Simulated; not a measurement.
# S4Nb2Na2, r2SCAN: a self-consistent calculation at fixed positions

Program: an electronic-structure code (development build), plane waves with its own PAW datasets. The cell is a crystal's, with a point defect. It was generated, and needn't be a real material.

## Input

Lengths are in Å, energies in eV and positions fractional. Keys for the starting density, mixing and convergence are left out.

```yaml
crystal:
  lattice:
    - [1.620181, 3.051751, -0.04212]
    - [-1.642541, 3.06466, 0.046566]
    - [-0.382568, 0.011074, 14.679389]
  atoms:
    - { symbol: S, position: [0.315173, 0.326262, 0.141753] }
    - { symbol: Nb, position: [0.647171, 0.691728, 0.641843] }
    - { symbol: S, position: [0.338384, 0.341383, 0.358336] }
    - { symbol: S, position: [0.661492, 0.666853, 0.854571] }
    - { symbol: Nb, position: [0.018469, 0.027098, 0.246701] }
    - { symbol: S, position: [0.996315, 0.994725, 0.743641] }
    - { symbol: Na, position: [0.996597, 0.999511, 0.996888] }
    - { symbol: Na, position: [0.986668, 0.014662, 0.497562] }
kpoints:
  mp_grid: { grid: [6, 6, 2], shift: [0.5, 0.5, 0.0] }
magnetization:
  spin_polarized: false
scf:
  occupations: { method: fermi_dirac }
  lower_state_search: "off"
hamiltonian:
  pseudopotentials: { kind: paw }
  xc: r2scan
basis:
  ecutwfc: 500
```

## Result

- Free energy: -15731.3573 eV per cell, -1966.4197 eV per atom (its zero depends on the PAW datasets)
- Energy extrapolated to zero smearing: -15731.2750 eV per cell
- Valence electrons: 68
- k-points at the start of the run: 36
- Spin: not polarised

Electrons near each atom are the smooth valence density's integral over a sphere (radii in Å: S 1.32, Nb 1.40, Na 1.40). The spheres may overlap, only waves up to 11 Å⁻¹ are summed, and the values aren't ionic charges.

| Atom | Electrons |
|---|---|
| S 1 | 5.55 |
| Nb 2 | 11.30 |
| S 3 | 5.48 |
| S 4 | 5.22 |
| Nb 5 | 11.35 |
| S 6 | 5.52 |
| Na 7 | 8.31 |
| Na 8 | 8.51 |

Long-wave Fourier components of the smooth valence density, as the integral over the cell of the density times exp(-iG·r), in electrons:

| h k l | d, Å | Re | Im |
|---|---|---|---|
| 0 0 1 | 14.664 | -4.34 | -1.38 |
| 0 0 2 | 7.332 | -5.84 | -6.41 |
| 0 0 3 | 4.888 | 4.64 | 7.90 |
| 0 0 4 | 3.666 | 8.61 | 3.98 |
| 1 1 0 | 3.058 | 14.9 | -5.14 |
| 1 1 1 | 2.994 | 8.73 | -3.33 |
| 1 1 -1 | 2.993 | -6.47 | 7.46 |
| 0 0 5 | 2.933 | 1.32 | -7.96 |
| 0 1 0 | 2.885 | 15.8 | 2.06 |
| 1 0 0 | 2.867 | 14.4 | 2.72 |
| 0 1 1 | 2.857 | -9.68 | -6.56 |
| 1 0 -1 | 2.839 | 11.3 | 3.72 |
| 1 1 2 | 2.824 | 2.64 | 5.27 |
| 1 1 -2 | 2.821 | 9.76 | 0.04 |

This state isn't known to be the ground state.
